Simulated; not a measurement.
# Be8Fe4, r2SCAN: a self-consistent calculation at fixed positions

Program: an electronic-structure code (development build), plane waves with its own PAW datasets. The cell is a slab in vacuum. It was generated, and needn't be a real material.

## Input

Lengths are in Å, energies in eV and positions fractional. Keys for the starting density, mixing and convergence are left out.

```yaml
crystal:
  lattice:
    - [4.103986, 0.0, 0.0]
    - [-0.026987, 6.65954, 0.0]
    - [0.0, 0.0, 10.633821]
  atoms:
    - { symbol: Be, position: [0.354423, 0.268805, 0.196453] }
    - { symbol: Be, position: [0.437924, 0.743743, 0.312956] }
    - { symbol: Be, position: [0.077558, 0.233531, 0.036553] }
    - { symbol: Be, position: [0.876662, 0.773713, 0.316582] }
    - { symbol: Be, position: [0.785387, 0.261452, 0.202676] }
    - { symbol: Be, position: [0.580671, 0.749464, 0.127201] }
    - { symbol: Be, position: [0.654043, 0.036815, 0.253169] }
    - { symbol: Be, position: [0.571756, 0.51524, 0.2525] }
    - { symbol: Fe, position: [0.655206, 0.052365, 0.04351] }
    - { symbol: Fe, position: [0.078108, 0.556122, 0.113988] }
    - { symbol: Fe, position: [0.625544, 0.454104, 0.030734] }
    - { symbol: Fe, position: [0.052291, 0.953774, 0.162711] }
kpoints:
  mp_grid: { grid: [5, 3, 1], shift: [0.5, 0.5, 0.0] }
magnetization:
  spin_polarized: false
scf:
  occupations: { method: fermi_dirac }
  lower_state_search: "off"
hamiltonian:
  pseudopotentials: { kind: paw }
  xc: r2scan
basis:
  ecutwfc: 500
```

## Result

- Free energy: -18675.6339 eV per cell, -1556.3028 eV per atom (its zero depends on the PAW datasets)
- Energy extrapolated to zero smearing: -18675.4229 eV per cell
- Valence electrons: 80
- k-points at the start of the run: 8
- Spin: not polarised

Electrons near each atom are the smooth valence density's integral over a sphere (radii in Å: Be 1.31, Fe 1.40). The spheres may overlap, only waves up to 11 Å⁻¹ are summed, and the values aren't ionic charges.

| Atom | Electrons |
|---|---|
| Be 1 | 2.49 |
| Be 2 | 2.25 |
| Be 3 | 2.24 |
| Be 4 | 2.14 |
| Be 5 | 2.81 |
| Be 6 | 2.37 |
| Be 7 | 2.70 |
| Be 8 | 2.44 |
| Fe 9 | 15.88 |
| Fe 10 | 15.88 |
| Fe 11 | 15.81 |
| Fe 12 | 16.14 |

Long-wave Fourier components of the smooth valence density, as its integral over the cell times exp(-iG·r), in electrons:

| h k l | d, Å | Re | Im |
|---|---|---|---|
| 0 0 1 | 10.634 | 52.6 | -42.8 |
| 0 1 0 | 6.660 | 0.12 | 0.07 |
| 0 1 1 | 5.644 | 1.59 | -8.72 |
| 0 1 -1 | 5.644 | -8.47 | -1.08 |
| 0 0 2 | 5.317 | 14.9 | -41.3 |
| 0 1 2 | 4.155 | -6.45 | -9.39 |
| 0 1 -2 | 4.155 | -10.4 | -8.33 |
| 1 0 0 | 4.104 | 5.31 | 11.9 |
| 1 0 1 | 3.829 | -1.27 | 0.66 |
| 1 0 -1 | 3.829 | 0.23 | 23.8 |
| 0 0 3 | 3.545 | -0.34 | -25.2 |
| 1 -1 0 | 3.500 | -4.80 | -7.18 |
| 1 1 0 | 3.487 | 11.7 | 13.8 |
| 0 2 0 | 3.330 | 35.9 | -2.22 |

This state isn't known to be the ground state.
